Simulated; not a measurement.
# CsZn4As3, a composed functional: a self-consistent calculation at fixed positions

Program: an electronic-structure code (development build), plane waves with its own PAW datasets. The cell is a known structure type with other elements put in, at an estimated volume, with no exact symmetry. It was generated, and needn't be a real material.

## Input

Lengths are in Å, energies in eV and positions fractional. Keys for the starting density, mixing and convergence are left out.

```yaml
crystal:
  lattice:
    - [4.20427211, -0.01596357, 0.01083116]
    - [-0.01596357, 4.20107737, -0.00523557]
    - [0.02739848, -0.01324415, 10.62450805]
  atoms:
    - { symbol: Cs, position: [0.030903, 0.9585, 0.487775] }
    - { symbol: Zn, position: [0.019454, 0.510868, 0.173606] }
    - { symbol: Zn, position: [0.476772, 0.001318, 0.13677] }
    - { symbol: Zn, position: [0.983446, 0.5094, 0.846126] }
    - { symbol: Zn, position: [0.54186, 0.001792, 0.857253] }
    - { symbol: As, position: [0.526205, 0.476459, 0.284636] }
    - { symbol: As, position: [0.548714, 0.512554, 0.704042] }
    - { symbol: As, position: [0.00599, 0.949408, 0.008419] }
kpoints:
  mp_grid: { grid: [4, 4, 2], shift: [0.0, 0.5, 0.0] }
magnetization:
  spin_polarized: false
scf:
  occupations: { method: fermi_dirac, width: 0.0208 }
  lower_state_search: "off"
hamiltonian:
  pseudopotentials: { kind: paw }
  xc: { exchange: r2scan, correlation: pbe }
basis:
  ecutwfc: 500
```

## Result

- Free energy: -33580.5991 eV per cell, -4197.5749 eV per atom (its zero depends on the PAW datasets)
- Energy extrapolated to zero smearing: -33580.5991 eV per cell
- Valence electrons: 102
- k-points at the start of the run: 16
- Spin: not polarised

Electrons near each atom are the smooth valence density's integral over a sphere (radii in Å: Cs 1.40, Zn 1.40, As 1.40). The spheres may overlap, only waves up to 11 Å⁻¹ are summed, and the values aren't ionic charges.

| Atom | Electrons |
|---|---|
| Cs 1 | 6.71 |
| Zn 2 | 11.31 |
| Zn 3 | 11.27 |
| Zn 4 | 11.22 |
| Zn 5 | 11.14 |
| As 6 | 14.24 |
| As 7 | 14.09 |
| As 8 | 14.33 |

Long-wave Fourier components of the smooth valence density, as its integral over the cell times exp(-iG·r), in electrons:

| h k l | d, Å | Re | Im |
|---|---|---|---|
| 0 0 1 | 10.624 | 25.8 | -2.09 |
| 0 0 2 | 5.312 | -17.5 | -1.01 |
| 1 0 0 | 4.204 | -6.39 | 5.20 |
| 0 1 0 | 4.201 | -7.87 | 5.27 |
| 1 0 1 | 3.916 | 4.41 | -1.30 |
| 0 1 -1 | 3.910 | 17.1 | 3.10 |
| 0 1 1 | 3.903 | 12.8 | 3.16 |
| 1 0 -1 | 3.902 | 17.3 | 0.65 |
| 0 0 3 | 3.542 | -11.3 | 1.40 |
| 1 0 2 | 3.305 | 23.2 | -3.58 |
| 0 1 -2 | 3.299 | 35.7 | 4.83 |
| 0 1 2 | 3.291 | 38.3 | 4.09 |
| 1 0 -2 | 3.288 | 31.4 | -7.25 |
| 1 -1 0 | 2.983 | -1.58 | -10.3 |

This state isn't known to be the ground state.
